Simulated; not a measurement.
# F6EuTl2Rh, PBE: a self-consistent calculation at fixed positions

Program: an electronic-structure code (development build), plane waves with its own PAW datasets. The cell is a known structure type with other elements put in, at an estimated volume. It was generated, and needn't be a real material.

## Input

Lengths are in Å, energies in eV and positions fractional. Keys for the starting density, mixing and convergence are left out.

```yaml
crystal:
  lattice:
    - [0.0, 4.326063, 4.326063]
    - [4.326063, 0.0, 4.326063]
    - [4.326063, 4.326063, 0.0]
  atoms:
    - { symbol: F, position: [0.767, 0.233, 0.233] }
    - { symbol: F, position: [0.233, 0.767, 0.233] }
    - { symbol: F, position: [0.233, 0.767, 0.767] }
    - { symbol: F, position: [0.767, 0.233, 0.767] }
    - { symbol: F, position: [0.233, 0.233, 0.767] }
    - { symbol: F, position: [0.767, 0.767, 0.233] }
    - { symbol: Eu, position: [0.5, 0.5, 0.5] }
    - { symbol: Tl, position: [0.25, 0.25, 0.25] }
    - { symbol: Tl, position: [0.75, 0.75, 0.75] }
    - { symbol: Rh, position: [0.0, 0.0, 0.0] }
kpoints:
  mp_grid: { grid: [4, 4, 4], shift: [0.0, 0.0, 0.0] }
magnetization:
  spin_polarized: false
scf:
  occupations: { method: cold, width: 0.0627 }
  lower_state_search: "off"
hamiltonian:
  pseudopotentials: { kind: paw }
  xc: pbe
basis:
  ecutwfc: 420
```

## Result

- Free energy: -42904.3464 eV per cell, -4290.4346 eV per atom (its zero depends on the PAW datasets)
- Energy extrapolated to zero smearing: -42904.3399 eV per cell
- Valence electrons: 102
- k-points at the start of the run: 8
- Spin: not polarised

Electrons near each atom are the smooth valence density's integral over a sphere (radii in Å: F 0.96, Eu 1.40, Tl 1.40, Rh 1.40). The spheres may overlap, only waves up to 11 Å⁻¹ are summed, and the values aren't ionic charges.

| Atom | Electrons |
|---|---|
| F 1 | 6.72 |
| F 2 | 6.72 |
| F 3 | 6.72 |
| F 4 | 6.72 |
| F 5 | 6.72 |
| F 6 | 6.72 |
| Eu 7 | 14.86 |
| Tl 8 | 11.13 |
| Tl 9 | 11.13 |
| Rh 10 | 16.62 |

Long-wave Fourier components of the smooth valence density, as its integral over the cell times exp(-iG·r), in electrons:

| h k l | d, Å | Re | Im |
|---|---|---|---|
| 0 0 1 | 4.995 | 4.92 | 0.00 |
| 0 1 0 | 4.995 | 4.92 | 0.00 |
| 1 0 0 | 4.995 | 4.92 | 0.00 |
| 1 1 1 | 4.995 | 4.92 | 0.00 |
| 0 1 1 | 4.326 | 20.0 | 0.00 |
| 1 0 1 | 4.326 | 20.0 | 0.00 |
| 1 1 0 | 4.326 | 20.0 | 0.00 |
| 0 1 -1 | 3.059 | 24.2 | 0.00 |
| 1 0 -1 | 3.059 | 24.2 | 0.00 |
| 1 1 2 | 3.059 | 24.2 | 0.00 |
| 1 2 1 | 3.059 | 24.2 | 0.00 |
| 1 -1 0 | 3.059 | 24.2 | 0.00 |
| 2 1 1 | 3.059 | 24.2 | 0.00 |
| 0 1 2 | 2.609 | -0.12 | 0.00 |

A later search on this cell and these settings reached a state 6.6 meV per atom lower, so the state above isn't the ground state.
